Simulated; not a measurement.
# Lu6P2Fe, a composed functional: a self-consistent calculation at fixed positions

Program: an electronic-structure code (development build), plane waves with its own PAW datasets. The cell is a known structure type with other elements put in, then strained and with its atoms displaced. It was generated, and needn't be a real material.

## Input

Lengths are in Å, energies in eV and positions fractional. Keys for the starting density, mixing and convergence are left out.

```yaml
crystal:
  lattice:
    - [7.899559, 0.003421, -0.008863]
    - [-3.946817, 6.760459, 0.013514]
    - [-0.004565, 0.005402, 4.013986]
  atoms:
    - { symbol: Lu, position: [0.592752, 0.98515, 0.43547] }
    - { symbol: Lu, position: [0.361176, 0.344152, 0.516835] }
    - { symbol: Lu, position: [0.968956, 0.584406, 0.462883] }
    - { symbol: P, position: [0.300297, 0.647898, 0.991952] }
    - { symbol: P, position: [0.635944, 0.33193, 0.009421] }
    - { symbol: Lu, position: [0.223124, 0.975392, 0.985842] }
    - { symbol: Lu, position: [0.761771, 0.76961, 0.043216] }
    - { symbol: Lu, position: [0.994228, 0.230412, 0.023018] }
    - { symbol: Fe, position: [0.015173, 0.015338, 0.569808] }
kpoints:
  mp_grid: { grid: [3, 3, 5], shift: [0.5, 0.0, 0.0] }
magnetization:
  spin_polarized: false
scf:
  occupations: { method: cold, width: 0.0251 }
  lower_state_search: "off"
hamiltonian:
  pseudopotentials: { kind: paw }
  xc: { exchange: r2scan, correlation: pbesol }
basis:
  ecutwfc: 500
```

## Result

- Free energy: -94550.0308 eV per cell, -10505.5590 eV per atom (its zero depends on the PAW datasets)
- Energy extrapolated to zero smearing: -94550.0305 eV per cell
- Valence electrons: 176
- k-points at the start of the run: 23
- Spin: not polarised

Electrons near each atom are the smooth valence density's integral over a sphere (radii in Å: Lu 1.40, P 1.39, Fe 1.40). The spheres may overlap, only waves up to 11 Å⁻¹ are summed, and the values aren't ionic charges.

| Atom | Electrons |
|---|---|
| Lu 1 | 22.75 |
| Lu 2 | 22.85 |
| Lu 3 | 22.75 |
| P 4 | 4.43 |
| P 5 | 4.47 |
| Lu 6 | 23.04 |
| Lu 7 | 22.95 |
| Lu 8 | 23.02 |
| Fe 9 | 15.96 |

Long-wave Fourier components of the smooth valence density, as its integral over the cell times exp(-iG·r), in electrons:

| h k l | d, Å | Re | Im |
|---|---|---|---|
| 1 0 0 | 6.824 | 28.0 | -1.67 |
| 1 -1 0 | 6.819 | 24.3 | -2.76 |
| 0 1 0 | 6.762 | 29.0 | -3.48 |
| 0 0 1 | 4.014 | -4.79 | -11.0 |
| 2 -1 0 | 3.950 | -19.3 | -11.5 |
| 1 1 0 | 3.917 | -32.6 | -0.68 |
| 1 -2 0 | 3.914 | -16.9 | 16.7 |
| 1 -1 -1 | 3.464 | 8.37 | -7.34 |
| 1 0 -1 | 3.461 | 3.87 | -1.07 |
| 1 0 1 | 3.459 | 31.4 | 5.41 |
| 0 1 1 | 3.456 | 24.6 | 9.21 |
| 1 -1 1 | 3.454 | 20.9 | 14.6 |
| 0 1 -1 | 3.448 | 11.0 | 6.59 |
| 2 0 0 | 3.412 | 13.6 | 2.78 |

This state isn't known to be the ground state.
